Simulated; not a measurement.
# Zn2W2O8, r2SCAN: a self-consistent calculation at fixed positions

Program: an electronic-structure code (development build), plane waves with its own PAW datasets. The cell matches entry 1567216 of the Crystallography Open Database, at 1.000 times its volume per atom.

## Input

Lengths are in Å, energies in eV and positions fractional. Keys for the starting density, mixing and convergence are left out.

```yaml
crystal:
  lattice:
    - [4.69482, 0.0, 0.0]
    - [0.0, 5.72249, 0.0]
    - [-0.05441, 0.0, 4.92855]
  atoms:
    - { symbol: Zn, position: [0.5, 0.68733, 0.25] }
    - { symbol: Zn, position: [0.5, 0.31267, 0.75] }
    - { symbol: W, position: [0.0, 0.18063, 0.25] }
    - { symbol: W, position: [0.0, 0.81937, 0.75] }
    - { symbol: O, position: [0.24389, 0.35643, 0.38851] }
    - { symbol: O, position: [0.75611, 0.35643, 0.11149] }
    - { symbol: O, position: [0.75611, 0.64357, 0.61149] }
    - { symbol: O, position: [0.24389, 0.64357, 0.88851] }
    - { symbol: O, position: [0.1995, 0.89387, 0.47628] }
    - { symbol: O, position: [0.8005, 0.89387, 0.02372] }
    - { symbol: O, position: [0.8005, 0.10613, 0.52372] }
    - { symbol: O, position: [0.1995, 0.10613, 0.97628] }
kpoints:
  mp_grid: { grid: [4, 3, 4], shift: [0.0, 0.5, 0.0] }
magnetization:
  spin_polarized: false
scf:
  occupations: { method: methfessel_paxton, width: 0.0408 }
  lower_state_search: "off"
hamiltonian:
  pseudopotentials: { kind: paw }
  xc: r2scan
basis:
  ecutwfc: 500
```

## Result

- Free energy: -31994.0420 eV per cell, -2666.1702 eV per atom (its zero depends on the PAW datasets)
- Energy extrapolated to zero smearing: -31994.0420 eV per cell
- Valence electrons: 100
- k-points at the start of the run: 20
- Spin: not polarised

Electrons near each atom are the smooth valence density's integral over a sphere (radii in Å: Zn 1.40, W 1.40, O 0.95). The spheres may overlap, only waves up to 11 Å⁻¹ are summed, and the values aren't ionic charges.

| Atom | Electrons |
|---|---|
| Zn 1 | 11.01 |
| Zn 2 | 11.01 |
| W 3 | 15.51 |
| W 4 | 15.51 |
| O 5 | 5.96 |
| O 6 | 5.96 |
| O 7 | 5.96 |
| O 8 | 5.96 |
| O 9 | 6.01 |
| O 10 | 6.01 |
| O 11 | 6.01 |
| O 12 | 6.01 |

Long-wave Fourier components of the smooth valence density, as its integral over the cell times exp(-iG·r), in electrons:

| h k l | d, Å | Re | Im |
|---|---|---|---|
| 0 1 0 | 5.723 | 5.11 | 0.00 |
| 1 0 0 | 4.694 | 7.93 | 0.00 |
| 0 1 1 | 3.734 | -7.20 | 0.00 |
| 0 1 -1 | 3.734 | 7.20 | 0.00 |
| 1 1 0 | 3.630 | 18.5 | 0.00 |
| 1 -1 0 | 3.630 | 18.5 | 0.00 |
| 1 1 -1 | 2.934 | 28.0 | 0.00 |
| 1 -1 -1 | 2.934 | -28.0 | 0.00 |
| 1 1 1 | 2.911 | -27.3 | 0.00 |
| 1 -1 1 | 2.911 | 27.3 | 0.00 |
| 0 2 0 | 2.861 | -20.4 | 0.00 |
| 0 2 1 | 2.474 | -7.37 | 0.00 |
| 0 2 -1 | 2.474 | 7.37 | 0.00 |
| 0 0 2 | 2.464 | -8.63 | 0.00 |

This state isn't known to be the ground state.
